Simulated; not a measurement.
# TeZn, a composed functional: a self-consistent calculation at fixed positions

Program: an electronic-structure code (development build), plane waves with its own PAW datasets. The cell is a known structure type with other elements put in, at an estimated volume. It was generated, and needn't be a real material.

## Input

Lengths are in Å, energies in eV and positions fractional. Keys for the starting density, mixing and convergence are left out.

```yaml
crystal:
  lattice:
    - [0.0, 2.977763, 2.977763]
    - [2.977763, 0.0, 2.977763]
    - [2.977763, 2.977763, 0.0]
  atoms:
    - { symbol: Te, position: [0.25, 0.25, 0.25] }
    - { symbol: Zn, position: [0.0, 0.0, 0.0] }
kpoints:
  mp_grid: { grid: [5, 5, 5], shift: [0.0, 0.0, 0.0] }
magnetization:
  spin_polarized: false
scf:
  occupations: { method: fermi_dirac }
  lower_state_search: "off"
hamiltonian:
  pseudopotentials: { kind: paw }
  xc: { exchange: r2scan, correlation: pbe }
basis:
  ecutwfc: 500
```

## Result

- Free energy: -10320.6057 eV per cell, -5160.3029 eV per atom (its zero depends on the PAW datasets)
- Energy extrapolated to zero smearing: -10320.6057 eV per cell
- Valence electrons: 28
- k-points at the start of the run: 10
- Spin: not polarised

Electrons near each atom are the smooth valence density's integral over a sphere (radii in Å: Te 1.40, Zn 1.40). The spheres may overlap, only waves up to 11 Å⁻¹ are summed, and the values aren't ionic charges.

| Atom | Electrons |
|---|---|
| Te 1 | 14.34 |
| Zn 2 | 11.44 |

Long-wave Fourier components of the smooth valence density, as its integral over the cell times exp(-iG·r), in electrons:

| h k l | d, Å | Re | Im |
|---|---|---|---|
| 0 1 0 | 3.438 | 9.03 | -10.5 |
| 1 0 0 | 3.438 | 9.03 | -10.5 |
| 0 0 1 | 3.438 | 9.03 | -10.5 |
| 1 1 1 | 3.438 | 9.03 | 10.5 |
| 0 1 1 | 2.978 | -0.96 | 0.00 |
| 1 0 1 | 2.978 | -0.96 | 0.00 |
| 1 1 0 | 2.978 | -0.96 | 0.00 |
| 1 -1 0 | 2.106 | 13.0 | 0.00 |
| 0 1 -1 | 2.106 | 13.0 | 0.00 |
| 1 0 -1 | 2.106 | 13.0 | 0.00 |
| 1 2 1 | 2.106 | 13.0 | 0.00 |
| 2 1 1 | 2.106 | 13.0 | 0.00 |
| 1 1 2 | 2.106 | 13.0 | 0.00 |
| 0 2 1 | 1.796 | 5.80 | 5.07 |

This state isn't known to be the ground state.
